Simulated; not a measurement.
# O6Co2Te2, LDA +U: a self-consistent calculation at fixed positions

Program: an electronic-structure code (development build), plane waves with its own PAW datasets. The cell is a known structure type with other elements put in, at an estimated volume. It was generated, and needn't be a real material.

## Input

Lengths are in Å, energies in eV and positions fractional. Keys for the starting density, mixing and convergence are left out.

```yaml
crystal:
  lattice:
    - [4.14320224, 0.0, 0.0]
    - [0.0, 5.31471049, 0.0]
    - [-1.79370372, 0.0, 6.09449644]
  symmetry: { detect: false, time_reversal: true }
  atoms:
    - { symbol: O, position: [0.179, 0.012, 0.326] }
    - { symbol: O, position: [0.821, 0.512, 0.674] }
    - { symbol: O, position: [0.821, 0.988, 0.674] }
    - { symbol: O, position: [0.179, 0.488, 0.326] }
    - { symbol: O, position: [0.657, 0.25, 0.108] }
    - { symbol: O, position: [0.343, 0.75, 0.892] }
    - { symbol: Co, position: [0.3382, 0.25, 0.6888], spin: 3.0 }
    - { symbol: Co, position: [0.6618, 0.75, 0.3112], spin: 3.0 }
    - { symbol: Te, position: [0.0704, 0.25, 0.1488] }
    - { symbol: Te, position: [0.9296, 0.75, 0.8512] }
kpoints:
  mp_grid: { grid: [5, 4, 3], shift: [0.0, 0.0, 0.0] }
magnetization:
  spin_polarized: true
scf:
  occupations: { method: cold, width: 0.264 }
  lower_state_search: standard
hamiltonian:
  pseudopotentials: { kind: paw }
  xc: lda
  hubbard:
    projectors: all-electron-ortho-atomic
    sites:
      - { species: Co, l: d, u_eff: 4.23 }
      - { species: O, l: p, u_eff: 0.0 }
    v: [{ species: [Co, O], l: [d, p], v: 0.65, r_cut: 2.953 }]
basis:
  ecutwfc: 420
```

## Result

- Free energy: -27091.6283 eV per cell, -2709.1628 eV per atom (its zero depends on the PAW datasets)
- Energy extrapolated to zero smearing: -27091.6332 eV per cell
- Valence electrons: 102
- k-points at the start of the run: 31
- Spin: collinear
- Total spin moment of the cell: about 0.0 μB

Electrons near each atom are the smooth valence density's integral over a sphere (radii in Å: O 0.95, Co 1.39, Te 1.40). The spheres may overlap, only waves up to 11 Å⁻¹ are summed, and the values aren't ionic charges. The spin moments are the program's own, from other spheres that don't overlap.

| Atom | Electrons | Spin moment, μB |
|---|---|---|
| O 1 | 5.87 | -0.02 |
| O 2 | 5.87 | 0.02 |
| O 3 | 5.87 | 0.02 |
| O 4 | 5.87 | -0.02 |
| O 5 | 5.91 | 0.00 |
| O 6 | 5.91 | 0.00 |
| Co 7 | 15.49 | 2.68 |
| Co 8 | 15.49 | -2.68 |
| Te 9 | 16.73 | 0.00 |
| Te 10 | 16.73 | 0.00 |

Long-wave Fourier components of the smooth valence density, as its integral over the cell times exp(-iG·r), in electrons:

| h k l | d, Å | Re | Im |
|---|---|---|---|
| 0 0 1 | 6.095 | 3.02 | 0.00 |
| 0 1 1 | 4.006 | -0.26 | 0.00 |
| 0 1 -1 | 4.006 | 0.26 | 0.00 |
| 1 0 0 | 3.975 | 9.00 | 0.00 |
| 1 0 -1 | 3.866 | 5.99 | 0.00 |
| 1 1 0 | 3.183 | -23.4 | 0.00 |
| 1 -1 0 | 3.183 | 23.4 | 0.00 |
| 1 1 -1 | 3.126 | 33.0 | 0.00 |
| 1 -1 -1 | 3.126 | -33.0 | 0.00 |
| 0 0 2 | 3.047 | -31.5 | 0.00 |
| 1 0 1 | 2.968 | 10.9 | 0.00 |
| 1 0 -2 | 2.836 | 0.92 | 0.00 |
| 0 2 0 | 2.657 | -31.9 | 0.00 |
| 0 1 2 | 2.643 | -39.0 | 0.00 |

This state isn't known to be the ground state.
